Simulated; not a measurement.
# CrO2Ca2Br2, PBE +U: a self-consistent calculation at fixed positions

Program: an electronic-structure code (development build), plane waves with its own PAW datasets. The cell is a known structure type with other elements put in, at an estimated volume. It was generated, and needn't be a real material.

## Input

Lengths are in Å, energies in eV and positions fractional. Keys for the starting density, mixing and convergence are left out.

```yaml
crystal:
  lattice:
    - [0.0, 3.884073, 0.0]
    - [3.884073, 0.0, 0.0]
    - [1.942036, 1.942036, -8.652211]
  atoms:
    - { symbol: Cr, position: [0.0, 0.0, 0.0], spin: 3.0 }
    - { symbol: O, position: [0.5, 0.0, 0.0] }
    - { symbol: O, position: [0.0, 0.5, 0.0] }
    - { symbol: Ca, position: [0.4097, 0.4097, 0.1806] }
    - { symbol: Ca, position: [0.5903, 0.5903, 0.8194] }
    - { symbol: Br, position: [0.1707, 0.1707, 0.6586] }
    - { symbol: Br, position: [0.8293, 0.8293, 0.3414] }
kpoints:
  mp_grid: { grid: [5, 5, 2], shift: [0.0, 0.0, 0.5] }
magnetization:
  spin_polarized: true
scf:
  occupations: { method: fermi_dirac }
hamiltonian:
  pseudopotentials: { kind: paw }
  xc: pbe
  hubbard:
    projectors: all-electron-ortho-atomic
    sites: [{ species: Cr, l: d, u_eff: 2.08 }]
    double_counting: amf
basis:
  ecutwfc: 420
```

## Result

- Free energy: -13722.6696 eV per cell, -1960.3814 eV per atom (its zero depends on the PAW datasets)
- Energy extrapolated to zero smearing: -13722.6693 eV per cell
- Valence electrons: 60
- k-points at the start of the run: 15
- Spin: collinear
- Total spin moment of the cell: about 4.0 μB

Electrons near each atom are the smooth valence density's integral over a sphere (radii in Å: Cr 1.40, O 0.95, Ca 1.40, Br 1.40). The spheres may overlap, only waves up to 11 Å⁻¹ are summed, and the values aren't ionic charges. The spin moments are the program's own, from other spheres that don't overlap.

| Atom | Electrons | Spin moment, μB |
|---|---|---|
| Cr 1 | 14.08 | 2.73 |
| O 2 | 5.76 | 0.07 |
| O 3 | 5.76 | 0.07 |
| Ca 4 | 8.48 | 0.02 |
| Ca 5 | 8.48 | 0.02 |
| Br 6 | 6.12 | 0.05 |
| Br 7 | 6.12 | 0.05 |

Eigenvalues of the Hubbard occupation matrices (spin up; spin down):

- Cr 1 3d: 0.25 0.90 0.98 0.98 0.98; 0.09 0.09 0.12 0.12 0.25

Long-wave Fourier components of the smooth valence density, as its integral over the cell times exp(-iG·r), in electrons:

| h k l | d, Å | Re | Im |
|---|---|---|---|
| 0 0 1 | 8.652 | 25.7 | 0.00 |
| 0 0 2 | 4.326 | 8.99 | 0.00 |
| 0 1 0 | 3.790 | 3.38 | 0.00 |
| 0 1 1 | 3.790 | 3.38 | 0.00 |
| 1 0 0 | 3.790 | 3.38 | 0.00 |
| 1 0 1 | 3.790 | 3.38 | 0.00 |
| 0 1 2 | 3.222 | 4.75 | 0.00 |
| 1 0 2 | 3.222 | 4.75 | 0.00 |
| 0 1 -1 | 3.222 | 4.75 | 0.00 |
| 1 0 -1 | 3.222 | 4.75 | 0.00 |
| 0 0 3 | 2.884 | 12.6 | 0.00 |
| 1 1 1 | 2.747 | 15.5 | 0.00 |
| 1 -1 0 | 2.747 | 15.5 | 0.00 |
| 1 1 0 | 2.618 | 2.31 | 0.00 |

This state isn't known to be the ground state.
